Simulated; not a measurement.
# OCH4, r2SCAN: a self-consistent calculation at fixed positions

Program: an electronic-structure code (development build), plane waves with its own PAW datasets. The system is an isolated atom, molecule or cluster in a periodic box.

## Input

Lengths are in Å, energies in eV and positions fractional. Keys for the starting density, mixing and convergence are left out.

```yaml
crystal:
  lattice:
    - [12.882849, 0.0, 0.0]
    - [0.0, 13.522317, 0.0]
    - [0.0, 0.0, 13.766548]
  atoms:
    - { symbol: O, position: [0.553154061, 0.539105381, 0.44810432] }
    - { symbol: C, position: [0.512232838, 0.502191027, 0.532231205] }
    - { symbol: H, position: [0.437514305, 0.536338305, 0.538567689] }
    - { symbol: H, position: [0.503585129, 0.41682431, 0.534417871] }
    - { symbol: H, position: [0.562485695, 0.520824317, 0.590570526] }
    - { symbol: H, position: [0.508448556, 0.58317569, 0.409429474] }
kpoints:
  mp_grid: { grid: [1, 1, 1], shift: [0.0, 0.0, 0.0] }
magnetization:
  spin_polarized: true
scf:
  occupations: { method: fermi_dirac }
hamiltonian:
  pseudopotentials: { kind: paw }
  xc: r2scan
total_charge: 1
basis:
  ecutwfc: 500
```

## Result

- Free energy: -874.6623 eV per cell, -145.7770 eV per atom (its zero depends on the PAW datasets)
- Energy extrapolated to zero smearing: -874.6623 eV per cell
- Valence electrons: 13
- k-points at the start of the run: 1
- Spin: collinear
- Total spin moment of the cell: about 1.0 μB

Electrons near each atom are the smooth valence density's integral over a sphere (radii in Å: O 0.95, C 1.06, H 0.66). The spheres may overlap, only waves up to 11 Å⁻¹ are summed, and the values aren't ionic charges. The spin moments are the program's own, from other spheres that don't overlap.

| Atom | Electrons | Spin moment, μB |
|---|---|---|
| O 1 | 5.80 | 0.26 |
| C 2 | 4.85 | 0.02 |
| H 3 | 0.90 | 0.00 |
| H 4 | 0.72 | 0.09 |
| H 5 | 0.86 | 0.06 |
| H 6 | 0.96 | -0.01 |

Long-wave Fourier components of the smooth valence density, as its integral over the cell times exp(-iG·r), in electrons:

| h k l | d, Å | Re | Im |
|---|---|---|---|
| 0 0 1 | 13.767 | -12.1 | -0.64 |
| 0 1 0 | 13.522 | -12.4 | 1.69 |
| 1 0 0 | 12.883 | -12.2 | 2.26 |
| 0 1 1 | 9.647 | 12.1 | -0.97 |
| 0 1 -1 | 9.647 | 11.0 | -2.10 |
| 1 0 1 | 9.406 | 11.9 | -1.51 |
| 1 0 -1 | 9.406 | 10.9 | -2.64 |
| 1 1 0 | 9.327 | 11.2 | -3.72 |
| 1 -1 0 | 9.327 | 12.1 | -0.60 |
| 1 1 1 | 7.722 | -11.5 | 3.05 |
| 1 1 -1 | 7.722 | -9.45 | 3.74 |
| 1 -1 1 | 7.722 | -11.2 | -0.10 |
| 1 -1 -1 | 7.722 | -11.3 | 1.23 |
| 0 0 2 | 6.883 | 9.70 | 1.14 |

This state isn't known to be the ground state.
